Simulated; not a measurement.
# B4Pd4Ir4, PBE: a self-consistent calculation at fixed positions

Program: an electronic-structure code (development build), plane waves with its own PAW datasets. The cell is disordered. It was generated, and needn't be a real material.

## Input

Lengths are in Å, energies in eV and positions fractional. Keys for the starting density, mixing and convergence are left out.

```yaml
crystal:
  lattice:
    - [5.172065, 0.305553, 1.143041]
    - [1.336494, 4.863226, 0.383753]
    - [-0.39849, 0.495807, 6.181021]
  atoms:
    - { symbol: B, position: [0.45454, 0.70205, 0.608843] }
    - { symbol: B, position: [0.293166, 0.055613, 0.419779] }
    - { symbol: B, position: [0.664621, 0.690436, 0.313955] }
    - { symbol: B, position: [0.078309, 0.896941, 0.299449] }
    - { symbol: Pd, position: [0.561035, 0.09068, 0.103328] }
    - { symbol: Pd, position: [0.360834, 0.47073, 0.36808] }
    - { symbol: Pd, position: [0.027705, 0.4118, 0.138555] }
    - { symbol: Pd, position: [0.310407, 0.306454, 0.772235] }
    - { symbol: Ir, position: [0.539065, 0.63366, 0.982298] }
    - { symbol: Ir, position: [0.056468, 0.959686, 0.939767] }
    - { symbol: Ir, position: [0.69425, 0.999057, 0.522632] }
    - { symbol: Ir, position: [0.84602, 0.37282, 0.661558] }
kpoints:
  mp_grid: { grid: [4, 4, 3], shift: [0.5, 0.5, 0.0] }
magnetization:
  spin_polarized: false
scf:
  occupations: { method: fermi_dirac }
  lower_state_search: "off"
hamiltonian:
  pseudopotentials: { kind: paw }
  xc: pbe
basis:
  ecutwfc: 420
```

## Result

- Free energy: -76250.3983 eV per cell, -6354.1999 eV per atom (its zero depends on the PAW datasets)
- Energy extrapolated to zero smearing: -76250.2391 eV per cell
- Valence electrons: 152
- k-points at the start of the run: 24
- Spin: not polarised

Electrons near each atom are the smooth valence density's integral over a sphere (radii in Å: B 1.15, Pd 1.40, Ir 1.40). The spheres may overlap, only waves up to 11 Å⁻¹ are summed, and the values aren't ionic charges.

| Atom | Electrons |
|---|---|
| B 1 | 2.90 |
| B 2 | 2.85 |
| B 3 | 2.92 |
| B 4 | 2.76 |
| Pd 5 | 17.71 |
| Pd 6 | 17.89 |
| Pd 7 | 17.48 |
| Pd 8 | 17.68 |
| Ir 9 | 16.06 |
| Ir 10 | 16.00 |
| Ir 11 | 16.22 |
| Ir 12 | 16.03 |

Long-wave Fourier components of the smooth valence density, as its integral over the cell times exp(-iG·r), in electrons:

| h k l | d, Å | Re | Im |
|---|---|---|---|
| 0 0 1 | 6.112 | 14.8 | -0.39 |
| 1 0 0 | 4.974 | -13.6 | -1.68 |
| 0 1 0 | 4.757 | -9.52 | -24.2 |
| 1 1 0 | 4.152 | -7.67 | 10.7 |
| 1 0 1 | 4.106 | 2.24 | -2.85 |
| 0 1 1 | 3.929 | 11.6 | 7.08 |
| 1 1 1 | 3.760 | 11.0 | -8.54 |
| 1 0 -1 | 3.650 | 7.10 | -13.0 |
| 0 1 -1 | 3.600 | -2.91 | 0.55 |
| 1 1 -1 | 3.181 | -11.4 | -18.7 |
| 0 0 2 | 3.056 | 10.1 | -9.11 |
| 1 -1 0 | 2.998 | 5.65 | 19.2 |
| 1 0 2 | 2.755 | 15.5 | 7.84 |
| 1 -1 1 | 2.708 | 12.4 | 2.53 |

This state isn't known to be the ground state.
